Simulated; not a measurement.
# TiO2Ca2Cl2, PBE +U: a self-consistent calculation at fixed positions

Program: an electronic-structure code (development build), plane waves with its own PAW datasets. The cell is a known structure type with other elements put in, at an estimated volume. It was generated, and needn't be a real material.

## Input

Lengths are in Å, energies in eV and positions fractional. Keys for the starting density, mixing and convergence are left out.

```yaml
crystal:
  lattice:
    - [0.0, 3.913308, 0.0]
    - [3.913308, 0.0, 0.0]
    - [1.956654, 1.956654, -7.579125]
  atoms:
    - { symbol: Ti, position: [0.0, 0.0, 0.0] }
    - { symbol: O, position: [0.5, 0.0, 0.0] }
    - { symbol: O, position: [0.0, 0.5, 0.0] }
    - { symbol: Ca, position: [0.3957, 0.3957, 0.2086] }
    - { symbol: Ca, position: [0.6043, 0.6043, 0.7914] }
    - { symbol: Cl, position: [0.1826, 0.1826, 0.6348] }
    - { symbol: Cl, position: [0.8174, 0.8174, 0.3652] }
kpoints:
  mp_grid: { grid: [5, 5, 3], shift: [0.0, 0.0, 0.0] }
magnetization:
  spin_polarized: true
scf:
  occupations: { method: fermi_dirac, width: 0.0216 }
hamiltonian:
  pseudopotentials: { kind: paw }
  xc: pbe
  hubbard:
    projectors: all-electron-ortho-atomic
    sites: [{ species: Ti, l: d, u: 3.8, j: 1.0 }]
    double_counting: amf
basis:
  ecutwfc: 420
```

## Result

- Free energy: -9439.7022 eV per cell, -1348.5289 eV per atom (its zero depends on the PAW datasets)
- Energy extrapolated to zero smearing: -9439.7011 eV per cell
- Valence electrons: 58
- k-points at the start of the run: 24
- Spin: collinear, with every site's spin moment under 0.01 μB

Electrons near each atom are the smooth valence density's integral over a sphere (radii in Å: Ti 1.40, O 0.95, Ca 1.40, Cl 1.28). The spheres may overlap, only waves up to 11 Å⁻¹ are summed, and the values aren't ionic charges.

| Atom | Electrons |
|---|---|
| Ti 1 | 11.88 |
| O 2 | 5.78 |
| O 3 | 5.78 |
| Ca 4 | 8.47 |
| Ca 5 | 8.47 |
| Cl 6 | 6.25 |
| Cl 7 | 6.25 |

Eigenvalues of the Hubbard occupation matrices (spin up; spin down):

- Ti 1 3d: 0.09 0.11 0.15 0.23 0.89; 0.09 0.11 0.15 0.23 0.89

Long-wave Fourier components of the smooth valence density, as its integral over the cell times exp(-iG·r), in electrons:

| h k l | d, Å | Re | Im |
|---|---|---|---|
| 0 0 1 | 7.579 | 18.8 | 0.00 |
| 0 0 2 | 3.790 | 6.28 | 0.00 |
| 0 1 0 | 3.789 | 1.88 | 0.00 |
| 0 1 1 | 3.789 | 1.88 | 0.00 |
| 1 0 0 | 3.789 | 1.88 | 0.00 |
| 1 0 1 | 3.789 | 1.88 | 0.00 |
| 0 1 2 | 3.094 | 4.91 | 0.00 |
| 0 1 -1 | 3.094 | 4.91 | 0.00 |
| 1 0 2 | 3.094 | 4.91 | 0.00 |
| 1 0 -1 | 3.094 | 4.91 | 0.00 |
| 1 1 1 | 2.767 | 15.0 | 0.00 |
| 1 -1 0 | 2.767 | 15.0 | 0.00 |
| 1 1 0 | 2.599 | -2.74 | 0.00 |
| 1 1 2 | 2.599 | -2.74 | 0.00 |

This state isn't known to be the ground state.
